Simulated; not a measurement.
# SeCl4, PBE: a self-consistent calculation at fixed positions

Program: an electronic-structure code (development build), plane waves with its own PAW datasets. The system is an isolated atom, molecule or cluster in a periodic box.

## Input

Lengths are in Å, energies in eV and positions fractional. Keys for the starting density, mixing and convergence are left out.

```yaml
crystal:
  lattice:
    - [12.410092, 0.0, 0.0]
    - [0.0, 12.410092, 0.0]
    - [0.0, 0.0, 12.410092]
  atoms:
    - { symbol: Se, position: [0.5, 0.5, 0.5] }
    - { symbol: Cl, position: [0.603112013, 0.603112013, 0.603112013] }
    - { symbol: Cl, position: [0.603112013, 0.396887987, 0.396887987] }
    - { symbol: Cl, position: [0.396887987, 0.603112013, 0.396887987] }
    - { symbol: Cl, position: [0.396887987, 0.396887987, 0.603112013] }
kpoints:
  mp_grid: { grid: [1, 1, 1], shift: [0.0, 0.0, 0.0] }
magnetization:
  spin_polarized: false
scf:
  occupations: { method: fermi_dirac }
  lower_state_search: "off"
hamiltonian:
  pseudopotentials: { kind: paw }
  xc: pbe
basis:
  ecutwfc: 420
```

## Result

- Free energy: -9788.0505 eV per cell, -1957.6101 eV per atom (its zero depends on the PAW datasets)
- Energy extrapolated to zero smearing: -9788.0505 eV per cell
- Valence electrons: 44
- k-points at the start of the run: 1
- Spin: not polarised

Electrons near each atom are the smooth valence density's integral over a sphere (radii in Å: Se 1.40, Cl 1.28). The spheres may overlap, only waves up to 11 Å⁻¹ are summed, and the values aren't ionic charges.

| Atom | Electrons |
|---|---|
| Se 1 | 15.13 |
| Cl 2 | 6.18 |
| Cl 3 | 6.18 |
| Cl 4 | 6.18 |
| Cl 5 | 6.18 |

Long-wave Fourier components of the smooth valence density, as its integral over the cell times exp(-iG·r), in electrons:

| h k l | d, Å | Re | Im |
|---|---|---|---|
| 0 0 1 | 12.410 | -36.9 | 0.00 |
| 0 1 0 | 12.410 | -36.9 | 0.00 |
| 1 0 0 | 12.410 | -36.9 | 0.00 |
| 0 1 1 | 8.775 | 31.3 | 0.00 |
| 0 1 -1 | 8.775 | 31.3 | 0.00 |
| 1 0 1 | 8.775 | 31.3 | 0.00 |
| 1 0 -1 | 8.775 | 31.3 | 0.00 |
| 1 1 0 | 8.775 | 31.3 | 0.00 |
| 1 -1 0 | 8.775 | 31.3 | 0.00 |
| 1 1 1 | 7.165 | -27.0 | -5.41 |
| 1 1 -1 | 7.165 | -27.0 | 5.41 |
| 1 -1 1 | 7.165 | -27.0 | 5.41 |
| 1 -1 -1 | 7.165 | -27.0 | -5.41 |
| 0 0 2 | 6.205 | 20.6 | 0.00 |

This state isn't known to be the ground state.
